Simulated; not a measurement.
# LaBAl2Ru2, a composed functional: a self-consistent calculation at fixed positions

Program: an electronic-structure code (development build), plane waves with its own PAW datasets. The cell is strained, with displaced atoms. It was generated, and needn't be a real material.

## Input

Lengths are in Å, energies in eV and positions fractional. Keys for the starting density, mixing and convergence are left out.

```yaml
crystal:
  lattice:
    - [4.111715, -0.003395, -0.000786]
    - [-0.003395, 4.106464, -0.017415]
    - [-0.001057, -0.023416, 5.539209]
  atoms:
    - { symbol: La, position: [0.999114, 0.989739, 0.502832] }
    - { symbol: B, position: [0.995715, 0.988577, 0.00142] }
    - { symbol: Al, position: [0.507132, 0.492556, 0.249439] }
    - { symbol: Al, position: [0.513309, 0.506352, 0.754524] }
    - { symbol: Ru, position: [0.013149, 0.502104, 0.999268] }
    - { symbol: Ru, position: [0.505649, 0.992396, 0.999292] }
kpoints:
  mp_grid: { grid: [3, 3, 2], shift: [0, 0, 0] }
magnetization:
  spin_polarized: false
scf:
  occupations: { method: fermi_dirac }
hamiltonian:
  pseudopotentials: { kind: paw }
  xc:
    exchange: pbe
    correlation: pbe
    exx: { coeff: 0.109, omega: 0.16 }
basis:
  ecutwfc: 420
```

## Result

The hybrid ran on the mesh above. Its free energy and density were then corrected to a 5×5×3 mesh, by adding the change that a PBE run showed between the two meshes.

- Free energy: -19245.8748 eV per cell, -3207.6458 eV per atom (its zero depends on the PAW datasets)
- Valence electrons: 52
- k-points at the start of the run: 10
- Spin: not polarised

Electrons near each atom are the smooth valence density's integral over a sphere (radii in Å: La 1.40, B 1.15, Al 1.40, Ru 1.40). The spheres may overlap, only waves up to 11 Å⁻¹ are summed, and the values aren't ionic charges.

| Atom | Electrons |
|---|---|
| La 1 | 8.26 |
| B 2 | 3.34 |
| Al 3 | 2.60 |
| Al 4 | 2.65 |
| Ru 5 | 15.73 |
| Ru 6 | 15.73 |

Long-wave Fourier components of the smooth valence density, as its integral over the cell times exp(-iG·r), in electrons:

| h k l | d, Å | Re | Im |
|---|---|---|---|
| 0 0 1 | 5.539 | 22.0 | 0.25 |
| 1 0 0 | 4.112 | 5.53 | -0.31 |
| 0 1 0 | 4.106 | 5.52 | 1.29 |
| 0 1 -1 | 3.312 | -3.07 | 0.40 |
| 1 0 -1 | 3.302 | -3.13 | -0.55 |
| 1 0 1 | 3.301 | -3.18 | -0.41 |
| 0 1 1 | 3.285 | -3.18 | 0.53 |
| 1 -1 0 | 2.908 | -12.8 | 1.10 |
| 1 1 0 | 2.903 | -12.8 | 1.13 |
| 0 0 2 | 2.769 | 21.6 | 0.04 |
| 1 -1 1 | 2.581 | -18.4 | 1.36 |
| 1 1 -1 | 2.578 | -18.4 | 0.65 |
| 1 -1 -1 | 2.569 | -18.2 | 1.41 |
| 1 1 1 | 2.565 | -18.2 | 0.58 |

This state isn't known to be the ground state.
